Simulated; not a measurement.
# P2Pd2Sr, PBE: a self-consistent calculation at fixed positions

Program: an electronic-structure code (development build), plane waves with its own PAW datasets. The cell is disordered. It was generated, and needn't be a real material.

## Input

Lengths are in Å, energies in eV and positions fractional. Keys for the starting density, mixing and convergence are left out.

```yaml
crystal:
  lattice:
    - [3.898331, -0.005223, 0.204179]
    - [0.0733, 4.754373, -0.613153]
    - [-0.362226, -1.3292, 5.226466]
  atoms:
    - { symbol: P, position: [0.931235, 0.326238, 0.748411] }
    - { symbol: P, position: [0.416535, 0.09044, 0.801597] }
    - { symbol: Pd, position: [0.427329, 0.661796, 0.148042] }
    - { symbol: Pd, position: [0.915095, 0.769394, 0.612887] }
    - { symbol: Sr, position: [0.924256, 0.154011, 0.192422] }
kpoints:
  mp_grid: { grid: [5, 4, 4], shift: [0.5, 0.0, 0.5] }
magnetization:
  spin_polarized: false
scf:
  occupations: { method: fermi_dirac }
  lower_state_search: "off"
hamiltonian:
  pseudopotentials: { kind: paw }
  xc: pbe
basis:
  ecutwfc: 420
```

## Result

- Free energy: -19002.1274 eV per cell, -3800.4255 eV per atom (its zero depends on the PAW datasets)
- Energy extrapolated to zero smearing: -19002.0996 eV per cell
- Valence electrons: 56
- k-points at the start of the run: 40
- Spin: not polarised

Electrons near each atom are the smooth valence density's integral over a sphere (radii in Å: P 1.39, Pd 1.40, Sr 1.40). The spheres may overlap, only waves up to 11 Å⁻¹ are summed, and the values aren't ionic charges.

| Atom | Electrons |
|---|---|
| P 1 | 4.77 |
| P 2 | 4.80 |
| Pd 3 | 17.16 |
| Pd 4 | 17.42 |
| Sr 5 | 8.29 |

Long-wave Fourier components of the smooth valence density, as its integral over the cell times exp(-iG·r), in electrons:

| h k l | d, Å | Re | Im |
|---|---|---|---|
| 0 0 1 | 5.024 | 1.22 | -2.38 |
| 0 1 0 | 4.457 | -0.96 | 17.0 |
| 0 1 -1 | 4.187 | -3.39 | -10.6 |
| 1 0 0 | 3.903 | 4.99 | 3.48 |
| 1 0 -1 | 3.104 | -7.26 | -18.8 |
| 1 0 1 | 3.061 | -19.1 | 4.15 |
| 1 1 0 | 2.938 | 7.42 | 0.60 |
| 1 -1 0 | 2.934 | 6.56 | 6.43 |
| 1 1 -1 | 2.874 | 21.9 | 3.70 |
| 0 1 1 | 2.853 | -3.93 | -0.42 |
| 1 -1 1 | 2.836 | 14.4 | 15.5 |
| 0 1 -2 | 2.644 | -17.1 | -0.34 |
| 0 0 2 | 2.512 | -5.81 | -21.1 |
| 0 2 -1 | 2.389 | 15.2 | -6.46 |

This state isn't known to be the ground state.
